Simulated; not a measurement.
# Re2S8O4Li2, PBE: a self-consistent calculation at fixed positions

Program: an electronic-structure code (development build), plane waves with its own PAW datasets. The cell is a known structure type with other elements put in, then strained and with its atoms displaced. It was generated, and needn't be a real material.

## Input

Lengths are in Å, energies in eV and positions fractional. Keys for the starting density, mixing and convergence are left out.

```yaml
crystal:
  lattice:
    - [5.504273, 0.009689, -0.008039]
    - [0.009689, 5.494839, 0.001323]
    - [-0.015102, 0.002486, 10.300404]
  atoms:
    - { symbol: Re, position: [0.984564, 0.517409, 0.781413] }
    - { symbol: Re, position: [0.523083, 0.008359, 0.213402] }
    - { symbol: S, position: [0.178576, 0.26592, 0.26224] }
    - { symbol: S, position: [0.287001, 0.749877, 0.729866] }
    - { symbol: S, position: [0.792187, 0.712189, 0.25739] }
    - { symbol: S, position: [0.70808, 0.227686, 0.740955] }
    - { symbol: S, position: [0.174342, 0.305022, 0.588618] }
    - { symbol: S, position: [0.326302, 0.824549, 0.402501] }
    - { symbol: S, position: [0.825356, 0.707155, 0.591355] }
    - { symbol: S, position: [0.693441, 0.179553, 0.393577] }
    - { symbol: O, position: [0.204948, 0.305614, 0.900423] }
    - { symbol: O, position: [0.293769, 0.817439, 0.094867] }
    - { symbol: O, position: [0.801859, 0.696423, 0.892209] }
    - { symbol: O, position: [0.708815, 0.20985, 0.098399] }
    - { symbol: Li, position: [0.005337, 0.497077, 0.415384] }
    - { symbol: Li, position: [0.496185, 0.987284, 0.599576] }
kpoints:
  mp_grid: { grid: [3, 4, 2], shift: [0.0, 0.0, 0.0] }
magnetization:
  spin_polarized: false
scf:
  occupations: { method: fermi_dirac }
  lower_state_search: "off"
hamiltonian:
  pseudopotentials: { kind: paw }
  xc: pbe
basis:
  ecutwfc: 420
```

## Result

- Free energy: -31621.5668 eV per cell, -1976.3479 eV per atom (its zero depends on the PAW datasets)
- Energy extrapolated to zero smearing: -31621.3209 eV per cell
- Valence electrons: 108
- k-points at the start of the run: 14
- Spin: not polarised

Electrons near each atom are the smooth valence density's integral over a sphere (radii in Å: Re 1.40, S 1.32, O 0.95, Li 1.40). The spheres may overlap, only waves up to 11 Å⁻¹ are summed, and the values aren't ionic charges.

| Atom | Electrons |
|---|---|
| Re 1 | 14.20 |
| Re 2 | 13.91 |
| S 3 | 5.07 |
| S 4 | 5.33 |
| S 5 | 5.21 |
| S 6 | 5.22 |
| S 7 | 5.10 |
| S 8 | 5.10 |
| S 9 | 5.19 |
| S 10 | 5.22 |
| O 11 | 5.33 |
| O 12 | 5.35 |
| O 13 | 5.52 |
| O 14 | 5.42 |
| Li 15 | 3.44 |
| Li 16 | 3.36 |

Long-wave Fourier components of the smooth valence density, as its integral over the cell times exp(-iG·r), in electrons:

| h k l | d, Å | Re | Im |
|---|---|---|---|
| 0 0 1 | 10.300 | 0.32 | 0.03 |
| 1 0 0 | 5.504 | 1.92 | 3.16 |
| 0 1 0 | 5.495 | 0.33 | 0.53 |
| 0 0 2 | 5.150 | -23.8 | -0.69 |
| 1 0 -1 | 4.861 | -1.79 | -21.5 |
| 0 1 1 | 4.849 | -2.99 | -26.1 |
| 1 0 1 | 4.849 | 0.21 | 23.0 |
| 0 1 -1 | 4.847 | 2.56 | 24.8 |
| 1 1 0 | 3.896 | -28.5 | 0.81 |
| 1 -1 0 | 3.882 | -28.8 | -0.68 |
| 1 0 -2 | 3.766 | -0.08 | -15.7 |
| 0 1 2 | 3.759 | 0.88 | -13.9 |
| 0 1 -2 | 3.757 | 0.64 | 12.9 |
| 1 0 2 | 3.755 | -0.43 | 8.46 |

This state isn't known to be the ground state.
